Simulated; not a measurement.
# F6KRb2Hg, r2SCAN: a self-consistent calculation at fixed positions

Program: an electronic-structure code (development build), plane waves with its own PAW datasets. The cell is a known structure type with other elements put in, then strained and with its atoms displaced. It was generated, and needn't be a real material.

## Input

Lengths are in Å, energies in eV and positions fractional. Keys for the starting density, mixing and convergence are left out.

```yaml
crystal:
  lattice:
    - [0.026575, 4.658707, 4.849198]
    - [4.649396, -0.017485, 4.893257]
    - [4.638186, 4.691556, -0.006274]
  atoms:
    - { symbol: F, position: [0.72171, 0.26801, 0.203842] }
    - { symbol: F, position: [0.245639, 0.749354, 0.269427] }
    - { symbol: F, position: [0.238789, 0.81307, 0.718931] }
    - { symbol: F, position: [0.777558, 0.24162, 0.750712] }
    - { symbol: F, position: [0.182193, 0.253869, 0.794868] }
    - { symbol: F, position: [0.744018, 0.77905, 0.220728] }
    - { symbol: K, position: [0.497614, 0.49016, 0.520885] }
    - { symbol: Rb, position: [0.244841, 0.21464, 0.254133] }
    - { symbol: Rb, position: [0.734375, 0.783594, 0.693049] }
    - { symbol: Hg, position: [0.022523, 0.99381, 0.987867] }
kpoints:
  mp_grid: { grid: [4, 4, 4], shift: [0.5, 0.0, 0.0] }
magnetization:
  spin_polarized: false
scf:
  occupations: { method: fermi_dirac }
  lower_state_search: "off"
hamiltonian:
  pseudopotentials: { kind: paw }
  xc: r2scan
basis:
  ecutwfc: 500
```

## Result

- Free energy: -26789.6989 eV per cell, -2678.9699 eV per atom (its zero depends on the PAW datasets)
- Energy extrapolated to zero smearing: -26789.5958 eV per cell
- Valence electrons: 89
- k-points at the start of the run: 32
- Spin: not polarised

Electrons near each atom are the smooth valence density's integral over a sphere (radii in Å: F 0.96, K 1.40, Rb 1.40, Hg 1.40). The spheres may overlap, only waves up to 11 Å⁻¹ are summed, and the values aren't ionic charges.

| Atom | Electrons |
|---|---|
| F 1 | 6.63 |
| F 2 | 6.65 |
| F 3 | 6.69 |
| F 4 | 6.66 |
| F 5 | 6.68 |
| F 6 | 6.63 |
| K 7 | 7.93 |
| Rb 8 | 7.43 |
| Rb 9 | 7.43 |
| Hg 10 | 18.41 |

Long-wave Fourier components of the smooth valence density, as its integral over the cell times exp(-iG·r), in electrons:

| h k l | d, Å | Re | Im |
|---|---|---|---|
| 0 1 0 | 5.484 | 15.7 | -0.34 |
| 0 0 1 | 5.468 | 9.96 | 1.75 |
| 1 1 1 | 5.459 | 13.6 | 0.36 |
| 1 0 0 | 5.418 | 12.1 | -2.02 |
| 1 1 0 | 4.874 | 23.8 | -5.88 |
| 1 0 1 | 4.684 | 22.7 | 4.17 |
| 0 1 1 | 4.630 | 23.2 | -3.01 |
| 0 1 -1 | 3.395 | 15.1 | -6.83 |
| 1 2 1 | 3.370 | 17.5 | 3.38 |
| 2 1 1 | 3.360 | 16.5 | 1.57 |
| 1 0 -1 | 3.344 | 17.7 | -4.67 |
| 1 1 2 | 3.298 | 16.6 | 1.67 |
| 1 -1 0 | 3.287 | 16.2 | -1.46 |
| 1 2 0 | 2.928 | 3.09 | -3.12 |

This state isn't known to be the ground state.
